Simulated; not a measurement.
# Ni2TbP2, a composed functional: a self-consistent calculation at fixed positions

Program: an electronic-structure code (development build), plane waves with its own PAW datasets. The cell matches entry 1539029 of the Crystallography Open Database, at 1.007 times its volume per atom.

## Input

Lengths are in Å, energies in eV and positions fractional. Keys for the starting density, mixing and convergence are left out.

```yaml
crystal:
  lattice:
    - [-1.93928007, 1.93928007, 4.69170152]
    - [1.93928007, -1.93928007, 4.69170152]
    - [1.93928007, 1.93928007, -4.69170152]
  atoms:
    - { symbol: Ni, position: [0.75, 0.25, 0.5] }
    - { symbol: Ni, position: [0.25, 0.75, 0.5] }
    - { symbol: Tb, position: [0.0, 0.0, 0.0] }
    - { symbol: P, position: [0.376, 0.376, 0.0] }
    - { symbol: P, position: [0.624, 0.624, 0.0] }
kpoints:
  mp_grid: { grid: [5, 5, 7], shift: [0.5, 0.5, 0.5] }
magnetization:
  spin_polarized: false
scf:
  occupations: { method: gaussian, width: 0.2516 }
  lower_state_search: "off"
hamiltonian:
  pseudopotentials: { kind: paw }
  xc: { exchange: rpw86, correlation: vwn5 }
basis:
  ecutwfc: 420
```

## Result

- Free energy: -23446.6705 eV per cell, -4689.3341 eV per atom (its zero depends on the PAW datasets)
- Energy extrapolated to zero smearing: -23446.4493 eV per cell
- Valence electrons: 65
- k-points at the start of the run: 54
- Spin: not polarised

Electrons near each atom are the smooth valence density's integral over a sphere (radii in Å: Ni 1.38, Tb 1.40, P 1.39). The spheres may overlap, only waves up to 11 Å⁻¹ are summed, and the values aren't ionic charges.

| Atom | Electrons |
|---|---|
| Ni 1 | 18.20 |
| Ni 2 | 18.20 |
| Tb 3 | 17.05 |
| P 4 | 5.09 |
| P 5 | 5.09 |

Long-wave Fourier components of the smooth valence density, as its integral over the cell times exp(-iG·r), in electrons:

| h k l | d, Å | Re | Im |
|---|---|---|---|
| 1 1 -1 | 4.692 | -16.7 | 0.00 |
| 1 0 -1 | 3.584 | 9.63 | 0.00 |
| 0 1 0 | 3.584 | 9.63 | 0.00 |
| 0 1 -1 | 3.584 | 9.63 | 0.00 |
| 1 0 0 | 3.584 | 9.63 | 0.00 |
| 1 -1 0 | 2.743 | -12.4 | 0.00 |
| 0 0 1 | 2.743 | -12.4 | 0.00 |
| 2 1 -2 | 2.435 | 11.2 | 0.00 |
| 1 2 -2 | 2.435 | 11.2 | 0.00 |
| 1 2 -1 | 2.435 | 11.2 | 0.00 |
| 2 1 -1 | 2.435 | 11.2 | 0.00 |
| 0 2 -1 | 2.368 | 33.4 | 0.00 |
| 1 1 0 | 2.368 | 33.4 | 0.00 |
| 1 1 -2 | 2.368 | 33.4 | 0.00 |

A later search on this cell and these settings reached a state 34 meV per atom lower, so the state above isn't the ground state.
